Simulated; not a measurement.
# YbSe, PBE: a self-consistent calculation at fixed positions

Program: an electronic-structure code (development build), plane waves with its own PAW datasets. The cell is a known structure type with other elements put in, at an estimated volume. It was generated, and needn't be a real material.

## Input

Lengths are in Å, energies in eV and positions fractional. Keys for the starting density, mixing and convergence are left out.

```yaml
crystal:
  lattice:
    - [0.0, 2.906549, 2.906549]
    - [2.906549, 0.0, 2.906549]
    - [2.906549, 2.906549, 0.0]
  atoms:
    - { symbol: Yb, position: [0.5, 0.5, 0.5] }
    - { symbol: Se, position: [0.0, 0.0, 0.0] }
kpoints:
  mp_grid: { grid: [5, 5, 5], shift: [0.0, 0.0, 0.0] }
magnetization:
  spin_polarized: false
scf:
  occupations: { method: fermi_dirac, width: 0.0779 }
  lower_state_search: "off"
hamiltonian:
  pseudopotentials: { kind: paw }
  xc: pbe
basis:
  ecutwfc: 420
```

## Result

- Free energy: -19267.9794 eV per cell, -9633.9897 eV per atom (its zero depends on the PAW datasets)
- Energy extrapolated to zero smearing: -19267.9592 eV per cell
- Valence electrons: 40
- k-points at the start of the run: 10
- Spin: not polarised

Electrons near each atom are the smooth valence density's integral over a sphere (radii in Å: Yb 1.40, Se 1.40). The spheres may overlap, only waves up to 11 Å⁻¹ are summed, and the values aren't ionic charges.

| Atom | Electrons |
|---|---|
| Yb 1 | 22.03 |
| Se 2 | 15.15 |

Long-wave Fourier components of the smooth valence density, as its integral over the cell times exp(-iG·r), in electrons:

| h k l | d, Å | Re | Im |
|---|---|---|---|
| 0 0 1 | 3.356 | -5.79 | 0.00 |
| 0 1 0 | 3.356 | -5.79 | 0.00 |
| 1 0 0 | 3.356 | -5.79 | 0.00 |
| 1 1 1 | 3.356 | -5.79 | 0.00 |
| 0 1 1 | 2.906 | 26.9 | 0.00 |
| 1 0 1 | 2.906 | 26.9 | 0.00 |
| 1 1 0 | 2.906 | 26.9 | 0.00 |
| 0 1 -1 | 2.055 | 20.3 | 0.00 |
| 1 0 -1 | 2.055 | 20.3 | 0.00 |
| 1 1 2 | 2.055 | 20.3 | 0.00 |
| 1 2 1 | 2.055 | 20.3 | 0.00 |
| 1 -1 0 | 2.055 | 20.3 | 0.00 |
| 2 1 1 | 2.055 | 20.3 | 0.00 |
| 0 1 2 | 1.753 | -3.51 | 0.00 |

This state isn't known to be the ground state.
